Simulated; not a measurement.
# Sb2Cu3O6GaBr, PBE: a self-consistent calculation at fixed positions

Program: an electronic-structure code (development build), plane waves with its own PAW datasets. The cell is a crystal's, with a point defect. It was generated, and needn't be a real material.

## Input

Lengths are in Å, energies in eV and positions fractional. Keys for the starting density, mixing and convergence are left out.

```yaml
crystal:
  lattice:
    - [-7.863952, 0.058783, -0.049093]
    - [-1.286364, -2.996305, 4.24523]
    - [-1.331371, 2.899739, 4.162961]
  atoms:
    - { symbol: Sb, position: [0.76236, 0.653166, 0.668809] }
    - { symbol: Sb, position: [0.255917, 0.326064, 0.344543] }
    - { symbol: Cu, position: [0.640361, 0.062643, 0.121741] }
    - { symbol: Cu, position: [0.360314, 0.918252, 0.911367] }
    - { symbol: O, position: [0.633231, 0.367036, 0.77699] }
    - { symbol: O, position: [0.378824, 0.223687, 0.614299] }
    - { symbol: O, position: [0.359082, 0.629789, 0.203894] }
    - { symbol: O, position: [0.649069, 0.771093, 0.376861] }
    - { symbol: Cu, position: [0.504025, 0.495966, 0.518679] }
    - { symbol: O, position: [0.37209, 0.14083, 0.140855] }
    - { symbol: O, position: [0.624179, 0.905815, 0.824408] }
    - { symbol: Ga, position: [0.864435, 0.178145, 0.242604] }
    - { symbol: Br, position: [0.161314, 0.73396, 0.7848] }
kpoints:
  mp_grid: { grid: [3, 4, 4], shift: [0.0, 0.0, 0.5] }
magnetization:
  spin_polarized: false
scf:
  occupations: { method: fermi_dirac }
  lower_state_search: "off"
hamiltonian:
  pseudopotentials: { kind: paw }
  xc: pbe
basis:
  ecutwfc: 420
```

## Result

- Free energy: -42802.6247 eV per cell, -3292.5096 eV per atom (its zero depends on the PAW datasets)
- Energy extrapolated to zero smearing: -42802.5446 eV per cell
- Valence electrons: 143
- k-points at the start of the run: 24
- Spin: not polarised

Electrons near each atom are the smooth valence density's integral over a sphere (radii in Å: Sb 1.40, Cu 1.40, O 0.95, Ga 1.40, Br 1.40). The spheres may overlap, only waves up to 11 Å⁻¹ are summed, and the values aren't ionic charges.

| Atom | Electrons |
|---|---|
| Sb 1 | 14.31 |
| Sb 2 | 14.93 |
| Cu 3 | 19.95 |
| Cu 4 | 19.91 |
| O 5 | 5.87 |
| O 6 | 5.98 |
| O 7 | 5.92 |
| O 8 | 6.03 |
| Cu 9 | 19.88 |
| O 10 | 5.94 |
| O 11 | 5.77 |
| Ga 12 | 11.70 |
| Br 13 | 6.13 |

Long-wave Fourier components of the smooth valence density, as its integral over the cell times exp(-iG·r), in electrons:

| h k l | d, Å | Re | Im |
|---|---|---|---|
| 1 0 0 | 7.522 | -52.4 | 4.71 |
| 0 1 0 | 4.893 | 7.79 | -5.48 |
| 0 0 1 | 4.767 | -0.54 | -5.75 |
| 1 1 0 | 4.417 | -5.65 | 1.96 |
| 1 0 1 | 4.409 | -0.50 | -7.96 |
| 1 1 1 | 4.239 | 11.5 | -5.12 |
| 0 1 1 | 4.211 | 16.8 | -6.12 |
| 1 -1 0 | 3.845 | 1.72 | 5.63 |
| 2 0 0 | 3.761 | -16.6 | 8.02 |
| 1 0 -1 | 3.729 | 0.06 | 1.81 |
| 2 1 1 | 3.328 | -4.68 | -6.24 |
| 1 -1 -1 | 3.288 | -82.8 | 0.43 |
| 2 0 1 | 3.257 | -5.50 | 5.99 |
| 2 1 0 | 3.226 | -4.07 | 0.42 |

This state isn't known to be the ground state.
